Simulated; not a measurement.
# Cu2Ga2S4, r2SCAN: a self-consistent calculation at fixed positions

Program: an electronic-structure code (development build), plane waves with its own PAW datasets. The cell is strained, with displaced atoms. It was generated, and needn't be a real material.

## Input

Lengths are in Å, energies in eV and positions fractional. Keys for the starting density, mixing and convergence are left out.

```yaml
crystal:
  lattice:
    - [-0.01528, 5.346848, 0.028628]
    - [5.100698, -0.01528, -0.062159]
    - [2.603578, 2.63775, -5.567916]
  atoms:
    - { symbol: Cu, position: [0.946734, 0.018801, 0.989588] }
    - { symbol: Cu, position: [0.727592, 0.263317, 0.469074] }
    - { symbol: Ga, position: [0.479827, 0.54519, 0.005354] }
    - { symbol: Ga, position: [0.21404, 0.730193, 0.537949] }
    - { symbol: S, position: [0.440439, 0.419268, 0.757787] }
    - { symbol: S, position: [0.653, 0.096097, 0.256853] }
    - { symbol: S, position: [0.840776, 0.848717, 0.730675] }
    - { symbol: S, position: [0.163226, 0.626887, 0.245816] }
kpoints:
  mp_grid: { grid: [4, 4, 3], shift: [0.0, 0.0, 0.0] }
magnetization:
  spin_polarized: true
scf:
  occupations: { method: tetrahedron }
hamiltonian:
  pseudopotentials: { kind: paw }
  xc: r2scan
basis:
  ecutwfc: 500
```

## Result

- Free energy: -24468.8312 eV per cell, -3058.6039 eV per atom (its zero depends on the PAW datasets)
- Valence electrons: 88
- k-points at the start of the run: 26
- Spin: collinear, with every site's spin moment under 0.01 μB

Electrons near each atom are the smooth valence density's integral over a sphere (radii in Å: Cu 1.40, Ga 1.40, S 1.32). The spheres may overlap, only waves up to 11 Å⁻¹ are summed, and the values aren't ionic charges.

| Atom | Electrons |
|---|---|
| Cu 1 | 18.59 |
| Cu 2 | 18.79 |
| Ga 3 | 12.90 |
| Ga 4 | 12.20 |
| S 5 | 5.55 |
| S 6 | 5.69 |
| S 7 | 5.66 |
| S 8 | 5.61 |

Long-wave Fourier components of the smooth valence density, as the integral over the cell of the density times exp(-iG·r), in electrons:

| h k l | d, Å | Re | Im |
|---|---|---|---|
| 0 0 1 | 5.550 | 0.22 | -0.05 |
| 1 0 0 | 4.836 | 3.21 | 12.3 |
| 1 0 1 | 4.798 | 7.96 | -1.78 |
| 0 1 1 | 4.675 | 1.95 | 6.27 |
| 0 1 0 | 4.594 | 2.89 | -3.05 |
| 1 -1 0 | 3.701 | -1.66 | 8.14 |
| 1 1 1 | 3.680 | 1.02 | -2.76 |
| 1 -1 -1 | 3.114 | 43.4 | 1.96 |
| 1 1 2 | 3.080 | 43.9 | -1.46 |
| 1 0 -1 | 3.057 | 1.58 | -3.70 |
| 1 1 0 | 3.053 | 47.9 | 15.7 |
| 1 -1 1 | 3.046 | 45.2 | 25.9 |
| 0 1 2 | 3.028 | 15.2 | -3.83 |
| 1 0 2 | 3.028 | -4.07 | 8.05 |

This state isn't known to be the ground state.
